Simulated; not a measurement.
# Zr2N2Br2, PBE0: a self-consistent calculation at fixed positions

Program: an electronic-structure code (development build), plane waves with its own PAW datasets. The cell is strained, with displaced atoms. It was generated, and needn't be a real material.

## Input

Lengths are in Å, energies in eV and positions fractional. Keys for the starting density, mixing and convergence are left out.

```yaml
crystal:
  lattice:
    - [4.119927, 0.02816, 0.021436]
    - [0.0245, 3.630331, -0.012838]
    - [0.045314, -0.031192, 8.811716]
  atoms:
    - { symbol: Zr, position: [0.99755, 0.522173, 0.091035] }
    - { symbol: Zr, position: [0.490173, 0.036561, 0.894043] }
    - { symbol: "N", position: [0.024056, 0.988977, 0.946318] }
    - { symbol: "N", position: [0.524032, 0.494471, 0.037034] }
    - { symbol: Br, position: [0.001093, 0.024165, 0.345128] }
    - { symbol: Br, position: [0.492117, 0.470835, 0.650942] }
kpoints:
  mp_grid: { grid: [3, 4, 1], shift: [0, 0, 0] }
magnetization:
  spin_polarized: false
scf:
  occupations: { method: gaussian, width: 0.1832 }
hamiltonian:
  pseudopotentials: { kind: paw }
  xc: pbe0
total_charge: 2
basis:
  ecutwfc: 420
```

## Result

The hybrid ran on the mesh above. Its free energy and density were then corrected to a 5×5×2 mesh, by adding the change that a PBE run showed between the two meshes.

- Free energy: -14728.3386 eV per cell, -2454.7231 eV per atom (its zero depends on the PAW datasets)
- Valence electrons: 46
- k-points at the start of the run: 7
- Spin: not polarised

Electrons near each atom are the smooth valence density's integral over a sphere (radii in Å: Zr 1.40, N 1.02, Br 1.40). The spheres may overlap, only waves up to 11 Å⁻¹ are summed, and the values aren't ionic charges.

| Atom | Electrons |
|---|---|
| Zr 1 | 10.00 |
| Zr 2 | 10.11 |
| N 3 | 4.93 |
| N 4 | 4.93 |
| Br 5 | 5.69 |
| Br 6 | 5.74 |

Long-wave Fourier components of the smooth valence density, as its integral over the cell times exp(-iG·r), in electrons:

| h k l | d, Å | Re | Im |
|---|---|---|---|
| 0 0 1 | 8.811 | 19.4 | 1.22 |
| 0 0 2 | 4.406 | 9.40 | 1.20 |
| 1 0 0 | 4.120 | -0.01 | -0.61 |
| 1 0 1 | 3.747 | 1.17 | -12.4 |
| 1 0 -1 | 3.717 | -0.47 | 12.0 |
| 0 1 0 | 3.630 | -0.10 | -1.76 |
| 0 1 -1 | 3.365 | -1.88 | -3.74 |
| 0 1 1 | 3.348 | 0.90 | 4.34 |
| 1 0 2 | 3.025 | 1.45 | -2.16 |
| 1 0 -2 | 2.994 | -0.37 | 2.28 |
| 0 0 3 | 2.937 | 6.47 | 0.47 |
| 0 1 -2 | 2.812 | -3.06 | -17.4 |
| 0 1 2 | 2.792 | 0.15 | 18.1 |
| 1 1 0 | 2.742 | 0.64 | 1.05 |

This state isn't known to be the ground state.
